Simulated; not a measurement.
# V3F9K3, a composed functional: a self-consistent calculation at fixed positions

Program: an electronic-structure code (development build), plane waves with its own PAW datasets. The cell is a slab in vacuum. It was generated, and needn't be a real material.

## Input

Lengths are in Å, energies in eV and positions fractional. Keys for the starting density, mixing and convergence are left out.

```yaml
crystal:
  lattice:
    - [4.113854, 0.0, 0.0]
    - [0.051446, 4.041023, 0.0]
    - [0.0, 0.0, 27.24225948]
  atoms:
    - { symbol: V, position: [0.461418, 0.503601, 0.38765015], spin: 2.0 }
    - { symbol: V, position: [0.518245, 0.583351, 0.53234692], spin: 2.0 }
    - { symbol: V, position: [0.50165, 0.530053, 0.68798477], spin: 2.0 }
    - { symbol: F, position: [0.472591, 0.487066, 0.31201524] }
    - { symbol: F, position: [0.53303, 0.509957, 0.46062549] }
    - { symbol: F, position: [0.517971, 0.567293, 0.60327968] }
    - { symbol: F, position: [0.952673, 0.522325, 0.38931514] }
    - { symbol: F, position: [0.03981, 0.582837, 0.53518817] }
    - { symbol: F, position: [0.074635, 0.584552, 0.67242775] }
    - { symbol: F, position: [0.490197, 0.028933, 0.38484595] }
    - { symbol: F, position: [0.559123, 0.042334, 0.53165229] }
    - { symbol: F, position: [0.568583, 0.052145, 0.67237645] }
    - { symbol: K, position: [0.012072, 0.021157, 0.31601492] }
    - { symbol: K, position: [0.080379, 0.027098, 0.45045672] }
    - { symbol: K, position: [0.009125, 0.014508, 0.60008506] }
kpoints:
  mp_grid: { grid: [5, 5, 1], shift: [0.0, 0.5, 0.0] }
magnetization:
  spin_polarized: true
scf:
  occupations: { method: fermi_dirac }
hamiltonian:
  pseudopotentials: { kind: paw }
  xc: { exchange: slater, correlation: lyp }
efield:
  axis: 3
  dipole_correction: true
  amplitude: -0.17
basis:
  ecutwfc: 420
```

## Result

- Free energy: -20022.2993 eV per cell, -1334.8200 eV per atom (its zero depends on the PAW datasets)
- Energy extrapolated to zero smearing: -20022.1868 eV per cell
- Valence electrons: 129
- k-points at the start of the run: 13
- Spin: collinear
- Total spin moment of the cell: about 8.9 μB

Electrons near each atom are the smooth valence density's integral over a sphere (radii in Å: V 1.40, F 0.96, K 1.40). The spheres may overlap, only waves up to 11 Å⁻¹ are summed, and the values aren't ionic charges. The spin moments are the program's own, from other spheres that don't overlap.

| Atom | Electrons | Spin moment, μB |
|---|---|---|
| V 1 | 12.66 | 2.02 |
| V 2 | 12.87 | 1.86 |
| V 3 | 12.31 | 1.92 |
| F 4 | 6.63 | 0.02 |
| F 5 | 6.71 | 0.05 |
| F 6 | 6.68 | 0.04 |
| F 7 | 6.69 | 0.04 |
| F 8 | 6.69 | 0.04 |
| F 9 | 6.70 | 0.02 |
| F 10 | 6.72 | 0.04 |
| F 11 | 6.71 | 0.04 |
| F 12 | 6.66 | 0.01 |
| K 13 | 7.82 | 0.01 |
| K 14 | 7.89 | 0.01 |
| K 15 | 7.88 | 0.00 |

Long-wave Fourier components of the smooth valence density, as its integral over the cell times exp(-iG·r), in electrons:

| h k l | d, Å | Re | Im |
|---|---|---|---|
| 0 0 1 | 27.242 | -92.4 | 2.78 |
| 0 0 2 | 13.621 | 18.5 | -0.14 |
| 0 0 3 | 9.081 | 26.7 | -4.93 |
| 0 0 4 | 6.811 | -18.3 | 3.67 |
| 0 0 5 | 5.449 | -9.68 | 7.84 |
| 0 0 6 | 4.540 | 15.0 | -22.7 |
| 1 0 0 | 4.114 | -29.8 | -2.27 |
| 1 0 1 | 4.067 | 17.7 | -3.68 |
| 1 0 -1 | 4.067 | 23.9 | 5.65 |
| 0 1 0 | 4.041 | -26.3 | 9.28 |
| 0 1 1 | 3.997 | 11.4 | -11.6 |
| 0 1 -1 | 3.997 | 24.8 | -4.03 |
| 1 0 2 | 3.938 | 0.65 | 2.77 |
| 1 0 -2 | 3.938 | -7.43 | 0.21 |

A later search on this cell and these settings reached a state 2.0 meV per atom lower, so the state above isn't the ground state.
